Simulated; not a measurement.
# F6SiSr, a composed functional: a self-consistent calculation at fixed positions

Program: an electronic-structure code (development build), plane waves with its own PAW datasets. The cell is a known structure type with other elements put in, at an estimated volume. It was generated, and needn't be a real material.

## Input

Lengths are in Å, energies in eV and positions fractional. Keys for the starting density, mixing and convergence are left out.

```yaml
crystal:
  lattice:
    - [3.58012, 2.066988, 2.328975]
    - [-3.58012, 2.066988, 2.328975]
    - [0.0, -4.133966, 2.328975]
  atoms:
    - { symbol: F, position: [0.2515, 0.9227, 0.2515] }
    - { symbol: F, position: [0.2515, 0.2515, 0.9227] }
    - { symbol: F, position: [0.9227, 0.2515, 0.2515] }
    - { symbol: F, position: [0.7485, 0.0773, 0.7485] }
    - { symbol: F, position: [0.0773, 0.7485, 0.7485] }
    - { symbol: F, position: [0.7485, 0.7485, 0.0773] }
    - { symbol: Si, position: [0.0, 0.0, 0.0] }
    - { symbol: Sr, position: [0.5, 0.5, 0.5] }
kpoints:
  mp_grid: { grid: [2, 2, 2], shift: [0, 0, 0] }
magnetization:
  spin_polarized: false
scf:
  occupations: { method: fermi_dirac }
hamiltonian:
  pseudopotentials: { kind: paw }
  xc: { preset: r2scan0, exx: 0.246 }
basis:
  ecutwfc: 500
```

## Result

The hybrid ran on the mesh above. Its free energy and density were then corrected to a 4×4×4 mesh, by adding the change that an r2SCAN run showed between the two meshes.

- Free energy: -9062.8937 eV per cell, -1132.8617 eV per atom (its zero depends on the PAW datasets)
- Valence electrons: 56
- k-points at the start of the run: 4
- Spin: not polarised

Electrons near each atom are the smooth valence density's integral over a sphere (radii in Å: F 0.96, Si 1.40, Sr 1.40). The spheres may overlap, only waves up to 11 Å⁻¹ are summed, and the values aren't ionic charges.

| Atom | Electrons |
|---|---|
| F 1 | 6.86 |
| F 2 | 6.86 |
| F 3 | 6.86 |
| F 4 | 6.86 |
| F 5 | 6.86 |
| F 6 | 6.86 |
| Si 7 | 8.21 |
| Sr 8 | 7.83 |

Long-wave Fourier components of the smooth valence density, as the integral over the cell of the density times exp(-iG·r), in electrons:

| h k l | d, Å | Re | Im |
|---|---|---|---|
| 1 0 0 | 4.638 | 6.42 | 0.00 |
| 0 1 0 | 4.638 | 6.42 | 0.00 |
| 0 0 1 | 4.638 | 6.42 | 0.00 |
| 1 -1 0 | 3.580 | 7.31 | 0.00 |
| 0 1 -1 | 3.580 | 7.31 | 0.00 |
| 1 0 -1 | 3.580 | 7.31 | 0.00 |
| 1 0 1 | 3.044 | 4.57 | 0.00 |
| 1 1 0 | 3.044 | 4.57 | 0.00 |
| 0 1 1 | 3.044 | 4.57 | 0.00 |
| 1 1 -1 | 2.834 | 5.88 | 0.00 |
| 1 -1 1 | 2.834 | 5.88 | 0.00 |
| 1 -1 -1 | 2.834 | 5.88 | 0.00 |
| 1 1 1 | 2.329 | -28.0 | 0.00 |
| 2 0 0 | 2.319 | -9.88 | 0.00 |

This state isn't known to be the ground state.
